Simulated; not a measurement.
# C4O8, r2SCAN: a self-consistent calculation at fixed positions

Program: an electronic-structure code (development build), plane waves with its own PAW datasets. The cell is a slab in vacuum. It was generated, and needn't be a real material.

## Input

Lengths are in Å, energies in eV and positions fractional. Keys for the starting density, mixing and convergence are left out.

```yaml
crystal:
  lattice:
    - [7.858095, 0.0, 0.0]
    - [-3.97384, -6.842329, 0.0]
    - [0.0, 0.0, 19.21110372]
  atoms:
    - { symbol: C, position: [0.870426, 0.113457, 0.47005615] }
    - { symbol: C, position: [0.377225, 0.094277, 0.46629672] }
    - { symbol: C, position: [0.91688, 0.626449, 0.47279892] }
    - { symbol: C, position: [0.364586, 0.609025, 0.46642868] }
    - { symbol: O, position: [0.994757, 0.31888, 0.48978341] }
    - { symbol: O, position: [0.493889, 0.997662, 0.49807275] }
    - { symbol: O, position: [0.669906, 0.528129, 0.49358116] }
    - { symbol: O, position: [0.042773, 0.944686, 0.55362494] }
    - { symbol: O, position: [0.744891, 0.842881, 0.44445526] }
    - { symbol: O, position: [0.270804, 0.210276, 0.44385506] }
    - { symbol: O, position: [0.111545, 0.74119, 0.44245246] }
    - { symbol: O, position: [0.412624, 0.585941, 0.55754755] }
kpoints:
  mp_grid: { grid: [3, 3, 1], shift: [0.0, 0.0, 0.0] }
magnetization:
  spin_polarized: false
scf:
  occupations: { method: fermi_dirac }
  lower_state_search: "off"
hamiltonian:
  pseudopotentials: { kind: paw }
  xc: r2scan
efield:
  axis: 3
  dipole_correction: true
basis:
  ecutwfc: 500
```

## Result

- Free energy: -5509.4881 eV per cell, -459.1240 eV per atom (its zero depends on the PAW datasets)
- Energy extrapolated to zero smearing: -5509.2833 eV per cell
- Valence electrons: 64
- k-points at the start of the run: 5
- Spin: not polarised

Electrons near each atom are the smooth valence density's integral over a sphere (radii in Å: C 1.06, O 0.95). The spheres may overlap, only waves up to 11 Å⁻¹ are summed, and the values aren't ionic charges.

| Atom | Electrons |
|---|---|
| C 1 | 3.25 |
| C 2 | 3.27 |
| C 3 | 3.36 |
| C 4 | 2.81 |
| O 5 | 5.46 |
| O 6 | 5.34 |
| O 7 | 5.22 |
| O 8 | 5.10 |
| O 9 | 5.16 |
| O 10 | 5.34 |
| O 11 | 5.49 |
| O 12 | 5.21 |

Long-wave Fourier components of the smooth valence density, as its integral over the cell times exp(-iG·r), in electrons:

| h k l | d, Å | Re | Im |
|---|---|---|---|
| 0 0 1 | 19.211 | -61.1 | -5.74 |
| 0 0 2 | 9.606 | 53.0 | 10.7 |
| 0 1 0 | 6.842 | 2.73 | 6.23 |
| 1 -1 0 | 6.834 | 7.47 | -0.44 |
| 1 0 0 | 6.795 | 1.80 | -3.90 |
| 0 1 1 | 6.446 | -2.62 | -6.77 |
| 0 1 -1 | 6.446 | -2.30 | -4.35 |
| 1 -1 1 | 6.439 | -8.15 | 1.13 |
| 1 -1 -1 | 6.439 | -5.15 | -0.32 |
| 1 0 1 | 6.406 | -1.39 | 2.05 |
| 1 0 -1 | 6.406 | -1.77 | 4.57 |
| 0 0 3 | 6.404 | -41.2 | -14.1 |
| 0 1 2 | 5.573 | 2.04 | 5.85 |
| 0 1 -2 | 5.573 | 1.36 | 1.55 |

This state isn't known to be the ground state.
